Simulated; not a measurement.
# F12Bi2Ag, PBE: a self-consistent calculation at fixed positions

Program: an electronic-structure code (development build), plane waves with its own PAW datasets. The cell matches entry 4331385 of the Crystallography Open Database, at 1.028 times its volume per atom.

## Input

Lengths are in Å, energies in eV and positions fractional. Keys for the starting density, mixing and convergence are left out.

```yaml
crystal:
  lattice:
    - [5.266448, 0.0, 0.0]
    - [2.372556, 5.106557, 0.0]
    - [0.168379, 2.313634, 8.713448]
  atoms:
    - { symbol: F, position: [0.323, 0.245, 0.223] }
    - { symbol: F, position: [0.677, 0.755, 0.777] }
    - { symbol: F, position: [0.134, 0.789, 0.286] }
    - { symbol: F, position: [0.866, 0.211, 0.714] }
    - { symbol: F, position: [0.682, 0.764, 0.126] }
    - { symbol: F, position: [0.318, 0.236, 0.874] }
    - { symbol: F, position: [0.771, 0.237, 0.37] }
    - { symbol: F, position: [0.229, 0.763, 0.63] }
    - { symbol: Bi, position: [0.7261, 0.01872, 0.22639] }
    - { symbol: Bi, position: [0.2739, 0.98128, 0.77361] }
    - { symbol: F, position: [0.684, 0.773, 0.427] }
    - { symbol: F, position: [0.316, 0.227, 0.573] }
    - { symbol: F, position: [0.8, 0.25, 0.048] }
    - { symbol: F, position: [0.2, 0.75, 0.952] }
    - { symbol: Ag, position: [0.5, 0.5, 0.5] }
kpoints:
  mp_grid: { grid: [4, 4, 2], shift: [0.5, 0.5, 0.0] }
magnetization:
  spin_polarized: false
scf:
  occupations: { method: fermi_dirac }
  lower_state_search: "off"
hamiltonian:
  pseudopotentials: { kind: paw }
  xc: pbe
basis:
  ecutwfc: 420
```

## Result

- Free energy: -42075.4993 eV per cell, -2805.0333 eV per atom (its zero depends on the PAW datasets)
- Energy extrapolated to zero smearing: -42075.4350 eV per cell
- Valence electrons: 133
- k-points at the start of the run: 16
- Spin: not polarised

Electrons near each atom are the smooth valence density's integral over a sphere (radii in Å: F 0.96, Bi 1.40, Ag 1.40). The spheres may overlap, only waves up to 11 Å⁻¹ are summed, and the values aren't ionic charges.

| Atom | Electrons |
|---|---|
| F 1 | 6.68 |
| F 2 | 6.68 |
| F 3 | 6.69 |
| F 4 | 6.69 |
| F 5 | 6.68 |
| F 6 | 6.68 |
| F 7 | 6.69 |
| F 8 | 6.69 |
| Bi 9 | 13.37 |
| Bi 10 | 13.37 |
| F 11 | 6.70 |
| F 12 | 6.70 |
| F 13 | 6.67 |
| F 14 | 6.67 |
| Ag 15 | 17.83 |

Long-wave Fourier components of the smooth valence density, as the integral over the cell of the density times exp(-iG·r), in electrons:

| h k l | d, Å | Re | Im |
|---|---|---|---|
| 0 0 1 | 8.713 | -13.4 | 0.00 |
| 0 1 0 | 4.936 | 13.6 | 0.00 |
| 0 1 1 | 4.863 | 15.2 | 0.00 |
| 1 0 0 | 4.755 | -20.7 | 0.00 |
| 1 1 0 | 4.533 | 14.8 | 0.00 |
| 0 0 2 | 4.357 | -10.6 | 0.00 |
| 1 0 -1 | 4.349 | -10.3 | 0.00 |
| 1 1 1 | 4.286 | 10.6 | 0.00 |
| 1 0 1 | 4.018 | 39.3 | 0.00 |
| 0 1 -1 | 3.888 | 16.3 | 0.00 |
| 1 1 -1 | 3.800 | -36.6 | 0.00 |
| 0 1 2 | 3.783 | -36.1 | 0.00 |
| 1 1 2 | 3.399 | 17.9 | 0.00 |
| 1 0 -2 | 3.374 | -15.2 | 0.00 |

This state isn't known to be the ground state.
